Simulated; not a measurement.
# LaSi2Pd2, r2SCAN: a self-consistent calculation at fixed positions

Program: an electronic-structure code (development build), plane waves with its own PAW datasets. The cell is a known structure type with other elements put in, at an estimated volume. It was generated, and needn't be a real material.

## Input

Lengths are in Å, energies in eV and positions fractional. Keys for the starting density, mixing and convergence are left out.

```yaml
crystal:
  lattice:
    - [0.0, 4.214951, 0.0]
    - [4.214951, 0.0, 0.0]
    - [2.107475, 2.107475, -4.94676]
  atoms:
    - { symbol: La, position: [0.0, 0.0, 0.0] }
    - { symbol: Si, position: [0.39, 0.39, 0.22] }
    - { symbol: Si, position: [0.61, 0.61, 0.78] }
    - { symbol: Pd, position: [0.75, 0.25, 0.5] }
    - { symbol: Pd, position: [0.25, 0.75, 0.5] }
kpoints:
  mp_grid: { grid: [5, 5, 4], shift: [0.0, 0.0, 0.0] }
magnetization:
  spin_polarized: false
scf:
  occupations: { method: methfessel_paxton, width: 0.1287 }
  lower_state_search: "off"
hamiltonian:
  pseudopotentials: { kind: paw }
  xc: r2scan
basis:
  ecutwfc: 500
```

## Result

- Free energy: -21518.8548 eV per cell, -4303.7710 eV per atom (its zero depends on the PAW datasets)
- Energy extrapolated to zero smearing: -21518.8544 eV per cell
- Valence electrons: 55
- k-points at the start of the run: 33
- Spin: not polarised

Electrons near each atom are the smooth valence density's integral over a sphere (radii in Å: La 1.40, Si 1.40, Pd 1.40). The spheres may overlap, only waves up to 11 Å⁻¹ are summed, and the values aren't ionic charges.

| Atom | Electrons |
|---|---|
| La 1 | 8.25 |
| Si 2 | 3.75 |
| Si 3 | 3.75 |
| Pd 4 | 17.51 |
| Pd 5 | 17.51 |

Long-wave Fourier components of the smooth valence density, as its integral over the cell times exp(-iG·r), in electrons:

| h k l | d, Å | Re | Im |
|---|---|---|---|
| 0 0 1 | 4.947 | -22.1 | 0.00 |
| 0 1 1 | 3.878 | 2.80 | 0.00 |
| 1 0 1 | 3.878 | 2.80 | 0.00 |
| 0 1 0 | 3.878 | 2.80 | 0.00 |
| 1 0 0 | 3.878 | 2.80 | 0.00 |
| 1 -1 0 | 2.980 | -17.2 | 0.00 |
| 1 1 1 | 2.980 | -17.2 | 0.00 |
| 0 1 2 | 2.597 | 3.52 | 0.00 |
| 0 1 -1 | 2.597 | 3.52 | 0.00 |
| 1 0 2 | 2.597 | 3.52 | 0.00 |
| 1 0 -1 | 2.597 | 3.52 | 0.00 |
| 1 -1 1 | 2.553 | 23.3 | 0.00 |
| 1 -1 -1 | 2.553 | 23.3 | 0.00 |
| 1 1 0 | 2.553 | 23.3 | 0.00 |

This state isn't known to be the ground state.
